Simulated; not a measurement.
# FeIr3, a composed functional: a self-consistent calculation at fixed positions

Program: an electronic-structure code (development build), plane waves with its own PAW datasets. The cell is a known structure type with other elements put in, then strained and with its atoms displaced. It was generated, and needn't be a real material.

## Input

Lengths are in Å, energies in eV and positions fractional. Keys for the starting density, mixing and convergence are left out.

```yaml
crystal:
  lattice:
    - [3.607816, 0.027289, 0.032582]
    - [0.027289, 3.750848, -0.018366]
    - [0.032582, -0.018366, 3.746507]
  atoms:
    - { symbol: Fe, position: [0.009143, 0.994973, 0.990713] }
    - { symbol: Ir, position: [0.00094, 0.48788, 0.496753] }
    - { symbol: Ir, position: [0.503711, 0.000266, 0.484231] }
    - { symbol: Ir, position: [0.512009, 0.496294, 0.997561] }
kpoints:
  mp_grid: { grid: [5, 5, 5], shift: [0.0, 0.0, 0.5] }
magnetization:
  spin_polarized: false
scf:
  occupations: { method: fermi_dirac }
  lower_state_search: "off"
hamiltonian:
  pseudopotentials: { kind: paw }
  xc:
    exchange: { pbe: { weight: 1.0, kappa: 0.668, mu: 0.2794 } }
    correlation: pbe
basis:
  ecutwfc: 420
```

## Result

- Free energy: -40549.4142 eV per cell, -10137.3535 eV per atom (its zero depends on the PAW datasets)
- Energy extrapolated to zero smearing: -40549.3374 eV per cell
- Valence electrons: 67
- k-points at the start of the run: 63
- Spin: not polarised

Electrons near each atom are the smooth valence density's integral over a sphere (radii in Å: Fe 1.40, Ir 1.40). The spheres may overlap, only waves up to 11 Å⁻¹ are summed, and the values aren't ionic charges.

| Atom | Electrons |
|---|---|
| Fe 1 | 16.32 |
| Ir 2 | 16.50 |
| Ir 3 | 16.45 |
| Ir 4 | 16.46 |

Long-wave Fourier components of the smooth valence density, as its integral over the cell times exp(-iG·r), in electrons:

| h k l | d, Å | Re | Im |
|---|---|---|---|
| 0 1 0 | 3.750 | 0.93 | -0.80 |
| 0 0 1 | 3.746 | 0.94 | -0.49 |
| 1 0 0 | 3.607 | 1.02 | 0.35 |
| 0 1 -1 | 2.664 | 1.94 | 1.02 |
| 0 1 1 | 2.637 | 1.90 | 0.61 |
| 1 0 1 | 2.622 | 1.95 | 1.05 |
| 1 1 0 | 2.619 | 1.97 | -1.11 |
| 1 -1 0 | 2.581 | 1.95 | -0.89 |
| 1 0 -1 | 2.575 | 1.91 | -1.25 |
| 1 1 1 | 2.153 | 28.2 | 1.11 |
| 1 -1 1 | 2.145 | 28.0 | -0.71 |
| 1 1 -1 | 2.141 | 27.9 | -1.65 |
| 1 -1 -1 | 2.106 | 27.1 | -3.37 |
| 0 2 0 | 1.875 | 22.8 | 1.47 |

This state isn't known to be the ground state.
